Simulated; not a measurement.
# Si4Hf4Pt4, LDA: a self-consistent calculation at fixed positions

Program: an electronic-structure code (development build), plane waves with its own PAW datasets. The cell matches entry 1522277 of the Crystallography Open Database, at 1.013 times its volume per atom.

## Input

Lengths are in Å, energies in eV and positions fractional. Keys for the starting density, mixing and convergence are left out.

```yaml
crystal:
  lattice:
    - [6.577724, 0.0, 0.0]
    - [0.0, 3.900031, 0.0]
    - [0.0, 0.0, 7.538921]
  atoms:
    - { symbol: Si, position: [0.7573, 0.25, 0.6223] }
    - { symbol: Si, position: [0.7427, 0.75, 0.1223] }
    - { symbol: Si, position: [0.2573, 0.25, 0.8777] }
    - { symbol: Si, position: [0.2427, 0.75, 0.3777] }
    - { symbol: Hf, position: [0.0257, 0.25, 0.1779] }
    - { symbol: Hf, position: [0.4743, 0.75, 0.6779] }
    - { symbol: Hf, position: [0.5257, 0.25, 0.3221] }
    - { symbol: Hf, position: [0.9743, 0.75, 0.8221] }
    - { symbol: Pt, position: [0.1448, 0.25, 0.5631] }
    - { symbol: Pt, position: [0.3552, 0.75, 0.0631] }
    - { symbol: Pt, position: [0.6448, 0.25, 0.9369] }
    - { symbol: Pt, position: [0.8552, 0.75, 0.4369] }
kpoints:
  mp_grid: { grid: [3, 5, 3], shift: [0.0, 0.5, 0.5] }
magnetization:
  spin_polarized: false
scf:
  occupations: { method: cold, width: 0.1331 }
  lower_state_search: "off"
hamiltonian:
  pseudopotentials: { kind: paw }
  xc: lda
basis:
  ecutwfc: 420
```

## Result

- Free energy: -113335.8435 eV per cell, -9444.6536 eV per atom (its zero depends on the PAW datasets)
- Energy extrapolated to zero smearing: -113335.8435 eV per cell
- Valence electrons: 192
- k-points at the start of the run: 12
- Spin: not polarised

Electrons near each atom are the smooth valence density's integral over a sphere (radii in Å: Si 1.40, Hf 1.40, Pt 1.40). The spheres may overlap, only waves up to 11 Å⁻¹ are summed, and the values aren't ionic charges.

| Atom | Electrons |
|---|---|
| Si 1 | 3.89 |
| Si 2 | 3.89 |
| Si 3 | 3.89 |
| Si 4 | 3.89 |
| Hf 5 | 24.05 |
| Hf 6 | 24.05 |
| Hf 7 | 24.05 |
| Hf 8 | 24.05 |
| Pt 9 | 17.26 |
| Pt 10 | 17.26 |
| Pt 11 | 17.26 |
| Pt 12 | 17.26 |

Long-wave Fourier components of the smooth valence density, as its integral over the cell times exp(-iG·r), in electrons:

| h k l | d, Å | Re | Im |
|---|---|---|---|
| 1 0 1 | 4.956 | 4.31 | 0.00 |
| 1 0 -1 | 4.956 | 4.31 | 0.00 |
| 0 0 2 | 3.769 | -12.2 | 0.00 |
| 0 1 1 | 3.464 | -44.9 | 0.00 |
| 0 1 -1 | 3.464 | 44.9 | 0.00 |
| 2 0 0 | 3.289 | 52.7 | 0.00 |
| 1 0 2 | 3.271 | -30.1 | 0.00 |
| 1 0 -2 | 3.271 | 30.1 | 0.00 |
| 1 1 1 | 3.065 | 23.9 | 0.00 |
| 1 1 -1 | 3.065 | 23.9 | 0.00 |
| 1 -1 1 | 3.065 | -23.9 | 0.00 |
| 1 -1 -1 | 3.065 | -23.9 | 0.00 |
| 2 0 1 | 3.014 | -3.77 | 0.00 |
| 2 0 -1 | 3.014 | 3.77 | 0.00 |

This state isn't known to be the ground state.
